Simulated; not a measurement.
# Sc2Si2Sm2, PBE: a self-consistent calculation at fixed positions

Program: an electronic-structure code (development build), plane waves with its own PAW datasets. The cell is strained, with displaced atoms. It was generated, and needn't be a real material.

## Input

Lengths are in Å, energies in eV and positions fractional. Keys for the starting density, mixing and convergence are left out.

```yaml
crystal:
  lattice:
    - [-0.007595, 4.319161, 0.004748]
    - [4.305687, -0.007595, 0.011869]
    - [2.127344, 2.147101, -7.905358]
  atoms:
    - { symbol: Sc, position: [0.508111, 0.031291, 0.996853] }
    - { symbol: Sc, position: [0.967342, 0.508714, 0.005746] }
    - { symbol: Si, position: [0.093714, 0.11295, 0.76546] }
    - { symbol: Si, position: [0.849714, 0.85548, 0.227977] }
    - { symbol: Sm, position: [0.325563, 0.35138, 0.343255] }
    - { symbol: Sm, position: [0.663169, 0.69209, 0.651776] }
kpoints:
  mp_grid: { grid: [4, 4, 3], shift: [0.0, 0.0, 0.0] }
magnetization:
  spin_polarized: false
scf:
  occupations: { method: fermi_dirac }
  lower_state_search: "off"
hamiltonian:
  pseudopotentials: { kind: paw }
  xc: pbe
basis:
  ecutwfc: 420
```

## Result

- Free energy: -22026.5176 eV per cell, -3671.0863 eV per atom (its zero depends on the PAW datasets)
- Energy extrapolated to zero smearing: -22025.6478 eV per cell
- Valence electrons: 62
- k-points at the start of the run: 26
- Spin: not polarised

Electrons near each atom are the smooth valence density's integral over a sphere (radii in Å: Sc 1.40, Si 1.40, Sm 1.40). The spheres may overlap, only waves up to 11 Å⁻¹ are summed, and the values aren't ionic charges.

| Atom | Electrons |
|---|---|
| Sc 1 | 9.62 |
| Sc 2 | 9.63 |
| Si 3 | 3.29 |
| Si 4 | 3.35 |
| Sm 5 | 13.67 |
| Sm 6 | 13.65 |

Long-wave Fourier components of the smooth valence density, as its integral over the cell times exp(-iG·r), in electrons:

| h k l | d, Å | Re | Im |
|---|---|---|---|
| 0 0 1 | 7.914 | 4.56 | -0.40 |
| 1 0 0 | 4.169 | -8.07 | 2.25 |
| 1 0 1 | 4.164 | -6.76 | 1.80 |
| 0 1 0 | 4.160 | -7.86 | 0.69 |
| 0 1 1 | 4.149 | -6.70 | 1.03 |
| 0 0 2 | 3.957 | 3.57 | -0.68 |
| 1 0 -1 | 3.346 | 17.0 | 2.22 |
| 0 1 -1 | 3.345 | 16.6 | -4.38 |
| 1 0 2 | 3.338 | 17.2 | 1.89 |
| 0 1 2 | 3.327 | 17.2 | -2.39 |
| 1 -1 0 | 3.055 | 7.21 | 0.63 |
| 1 1 1 | 3.044 | 7.14 | -0.05 |
| 1 -1 1 | 2.852 | -20.9 | -4.06 |
| 1 -1 -1 | 2.848 | -20.4 | -3.88 |

This state isn't known to be the ground state.
